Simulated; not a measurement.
# Sb4Ru2, r2SCAN: a self-consistent calculation at fixed positions

Program: an electronic-structure code (development build), plane waves with its own PAW datasets. The cell is a known structure type with other elements put in, then strained and with its atoms displaced. It was generated, and needn't be a real material.

## Input

Lengths are in Å, energies in eV and positions fractional. Keys for the starting density, mixing and convergence are left out.

```yaml
crystal:
  lattice:
    - [5.859066, -0.019543, -0.023937]
    - [-0.021992, 6.518882, -0.007267]
    - [-0.01294, -0.003491, 3.18485]
  atoms:
    - { symbol: Sb, position: [0.16783, 0.364255, 0.997437] }
    - { symbol: Sb, position: [0.823219, 0.645034, 0.98281] }
    - { symbol: Sb, position: [0.667671, 0.157223, 0.514645] }
    - { symbol: Sb, position: [0.345962, 0.818314, 0.466233] }
    - { symbol: Ru, position: [0.016688, 0.983678, 0.051812] }
    - { symbol: Ru, position: [0.522781, 0.479578, 0.473513] }
kpoints:
  mp_grid: { grid: [3, 3, 6], shift: [0.0, 0.0, 0.5] }
magnetization:
  spin_polarized: false
scf:
  occupations: { method: fermi_dirac, width: 0.1327 }
  lower_state_search: "off"
hamiltonian:
  pseudopotentials: { kind: paw }
  xc: r2scan
basis:
  ecutwfc: 500
```

## Result

- Free energy: -37777.7449 eV per cell, -6296.2908 eV per atom (its zero depends on the PAW datasets)
- Energy extrapolated to zero smearing: -37777.7126 eV per cell
- Valence electrons: 92
- k-points at the start of the run: 27
- Spin: not polarised

Electrons near each atom are the smooth valence density's integral over a sphere (radii in Å: Sb 1.40, Ru 1.40). The spheres may overlap, only waves up to 11 Å⁻¹ are summed, and the values aren't ionic charges.

| Atom | Electrons |
|---|---|
| Sb 1 | 13.26 |
| Sb 2 | 13.38 |
| Sb 3 | 13.39 |
| Sb 4 | 13.32 |
| Ru 5 | 15.27 |
| Ru 6 | 15.73 |

Long-wave Fourier components of the smooth valence density, as its integral over the cell times exp(-iG·r), in electrons:

| h k l | d, Å | Re | Im |
|---|---|---|---|
| 0 1 0 | 6.519 | -3.88 | 1.08 |
| 1 0 0 | 5.859 | -1.50 | 1.44 |
| 1 -1 0 | 4.372 | 10.6 | -2.78 |
| 1 1 0 | 4.343 | 13.7 | 0.17 |
| 0 2 0 | 3.259 | 6.75 | 3.48 |
| 0 0 1 | 3.185 | -0.24 | -4.97 |
| 2 0 0 | 2.929 | 1.07 | -4.54 |
| 0 1 -1 | 2.864 | -2.88 | 4.28 |
| 0 1 1 | 2.859 | 0.66 | -0.53 |
| 1 -2 0 | 2.857 | -23.1 | 0.83 |
| 1 2 0 | 2.840 | 29.7 | 1.39 |
| 1 0 -1 | 2.808 | 37.2 | -2.22 |
| 1 0 1 | 2.789 | 31.2 | -2.85 |
| 2 -1 0 | 2.679 | 25.3 | 0.70 |

This state isn't known to be the ground state.
